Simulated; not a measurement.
# Ir6Se4Pb4, PBEsol: a self-consistent calculation at fixed positions

Program: an electronic-structure code (development build), plane waves with its own PAW datasets. The cell is a known structure type with other elements put in, at an estimated volume. It was generated, and needn't be a real material.

## Input

Lengths are in Å, energies in eV and positions fractional. Keys for the starting density, mixing and convergence are left out.

```yaml
crystal:
  lattice:
    - [2.83671456, 4.91332851, 0.0]
    - [-2.83671456, 4.91332851, 0.0]
    - [0.0, -6.55110403, 9.62019093]
  atoms:
    - { symbol: Ir, position: [0.0, 0.0, 0.25] }
    - { symbol: Ir, position: [0.0, 0.0, 0.75] }
    - { symbol: Ir, position: [0.5, 0.0, 0.25] }
    - { symbol: Ir, position: [0.5, 0.0, 0.75] }
    - { symbol: Ir, position: [0.0, 0.5, 0.25] }
    - { symbol: Ir, position: [0.0, 0.5, 0.75] }
    - { symbol: Se, position: [0.2809, 0.2809, 0.42135] }
    - { symbol: Se, position: [0.2809, 0.2809, 0.92135] }
    - { symbol: Se, position: [0.7191, 0.7191, 0.07865] }
    - { symbol: Se, position: [0.7191, 0.7191, 0.57865] }
    - { symbol: Pb, position: [0.5, 0.5, 0.25] }
    - { symbol: Pb, position: [0.5, 0.5, 0.75] }
    - { symbol: Pb, position: [0.0, 0.0, 0.0] }
    - { symbol: Pb, position: [0.0, 0.0, 0.5] }
kpoints:
  mp_grid: { grid: [4, 4, 2], shift: [0.0, 0.0, 0.0] }
magnetization:
  spin_polarized: false
scf:
  occupations: { method: fermi_dirac, width: 0.0366 }
hamiltonian:
  pseudopotentials: { kind: paw }
  xc: pbesol
basis:
  ecutwfc: 420
```

## Result

- Free energy: -139509.6434 eV per cell, -9964.9745 eV per atom (its zero depends on the PAW datasets)
- Energy extrapolated to zero smearing: -139509.6226 eV per cell
- Valence electrons: 222
- k-points at the start of the run: 8
- Spin: not polarised

Electrons near each atom are the smooth valence density's integral over a sphere (radii in Å: Ir 1.40, Se 1.40, Pb 1.40). The spheres may overlap, only waves up to 11 Å⁻¹ are summed, and the values aren't ionic charges.

| Atom | Electrons |
|---|---|
| Ir 1 | 16.32 |
| Ir 2 | 16.32 |
| Ir 3 | 16.32 |
| Ir 4 | 16.32 |
| Ir 5 | 16.32 |
| Ir 6 | 16.32 |
| Se 7 | 15.62 |
| Se 8 | 15.62 |
| Se 9 | 15.62 |
| Se 10 | 15.62 |
| Pb 11 | 12.13 |
| Pb 12 | 12.13 |
| Pb 13 | 12.04 |
| Pb 14 | 12.04 |

Long-wave Fourier components of the smooth valence density, as its integral over the cell times exp(-iG·r), in electrons:

| h k l | d, Å | Re | Im |
|---|---|---|---|
| 0 0 2 | 4.810 | -52.3 | 0.00 |
| 0 1 0 | 4.651 | 16.6 | 0.00 |
| 1 0 0 | 4.651 | 16.6 | 0.00 |
| 1 1 -2 | 4.651 | 16.6 | 0.00 |
| 1 1 0 | 4.061 | -33.5 | 0.00 |
| 0 1 -2 | 4.061 | -33.5 | 0.00 |
| 1 0 -2 | 4.061 | -33.5 | 0.00 |
| 0 1 2 | 2.908 | 39.8 | 0.00 |
| 1 0 2 | 2.908 | 39.8 | 0.00 |
| 1 1 -4 | 2.908 | 39.8 | 0.00 |
| 1 2 -2 | 2.837 | 50.8 | 0.00 |
| 1 -1 0 | 2.837 | 50.8 | 0.00 |
| 2 1 -2 | 2.837 | 50.8 | 0.00 |
| 0 1 -4 | 2.489 | -15.7 | 0.00 |

This state isn't known to be the ground state.
